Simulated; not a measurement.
# I6Y2, a composed functional: a self-consistent calculation at fixed positions

Program: an electronic-structure code (development build), plane waves with its own PAW datasets. The cell is strained, with displaced atoms. It was generated, and needn't be a real material.

## Input

Lengths are in Å, energies in eV and positions fractional. Keys for the starting density, mixing and convergence are left out.

```yaml
crystal:
  lattice:
    - [7.447199, -0.00552, 0.135205]
    - [-3.72838, 6.403298, -0.086416]
    - [-3.599495, 2.116077, 6.929172]
  atoms:
    - { symbol: I, position: [0.094029, 0.603474, 0.249171] }
    - { symbol: I, position: [0.480067, 0.228953, 0.283333] }
    - { symbol: I, position: [0.78881, 0.916553, 0.260096] }
    - { symbol: I, position: [0.979913, 0.439269, 0.783439] }
    - { symbol: I, position: [0.57212, 0.76095, 0.755915] }
    - { symbol: I, position: [0.246161, 0.038167, 0.764073] }
    - { symbol: "Y", position: [0.173047, 0.834534, 0.494314] }
    - { symbol: "Y", position: [0.816168, 0.140851, 0.557867] }
kpoints:
  mp_grid: { grid: [3, 3, 3], shift: [0.0, 0.0, 0.0] }
magnetization:
  spin_polarized: false
scf:
  occupations: { method: fermi_dirac, width: 0.0732 }
  lower_state_search: "off"
hamiltonian:
  pseudopotentials: { kind: paw }
  xc: { exchange: b88, correlation: pbe }
basis:
  ecutwfc: 420
```

## Result

- Free energy: -52944.1192 eV per cell, -6618.0149 eV per atom (its zero depends on the PAW datasets)
- Energy extrapolated to zero smearing: -52944.1192 eV per cell
- Valence electrons: 124
- k-points at the start of the run: 14
- Spin: not polarised

Electrons near each atom are the smooth valence density's integral over a sphere (radii in Å: I 1.40, Y 1.40). The spheres may overlap, only waves up to 11 Å⁻¹ are summed, and the values aren't ionic charges.

| Atom | Electrons |
|---|---|
| I 1 | 15.15 |
| I 2 | 15.22 |
| I 3 | 15.14 |
| I 4 | 15.17 |
| I 5 | 15.23 |
| I 6 | 15.16 |
| Y 7 | 8.92 |
| Y 8 | 8.91 |

Long-wave Fourier components of the smooth valence density, as the integral over the cell of the density times exp(-iG·r), in electrons:

| h k l | d, Å | Re | Im |
|---|---|---|---|
| 0 0 1 | 7.000 | -16.7 | 2.82 |
| 1 0 0 | 6.198 | 10.6 | -1.96 |
| 0 1 0 | 6.132 | 14.6 | 8.26 |
| 1 -1 -1 | 6.098 | 15.9 | 3.78 |
| 1 -1 0 | 5.574 | -17.4 | -1.50 |
| 0 1 1 | 5.451 | -12.9 | 1.23 |
| 1 0 -1 | 5.416 | -9.01 | -1.86 |
| 1 0 1 | 4.124 | 5.62 | -0.07 |
| 0 1 -1 | 4.071 | -8.87 | -0.17 |
| 1 -1 -2 | 4.002 | -7.15 | 0.44 |
| 2 -1 -1 | 3.722 | -28.4 | 12.5 |
| 1 -2 -1 | 3.704 | -17.8 | 3.76 |
| 1 1 0 | 3.700 | -16.4 | 7.94 |
| 1 -1 1 | 3.574 | -4.85 | 1.17 |

This state isn't known to be the ground state.
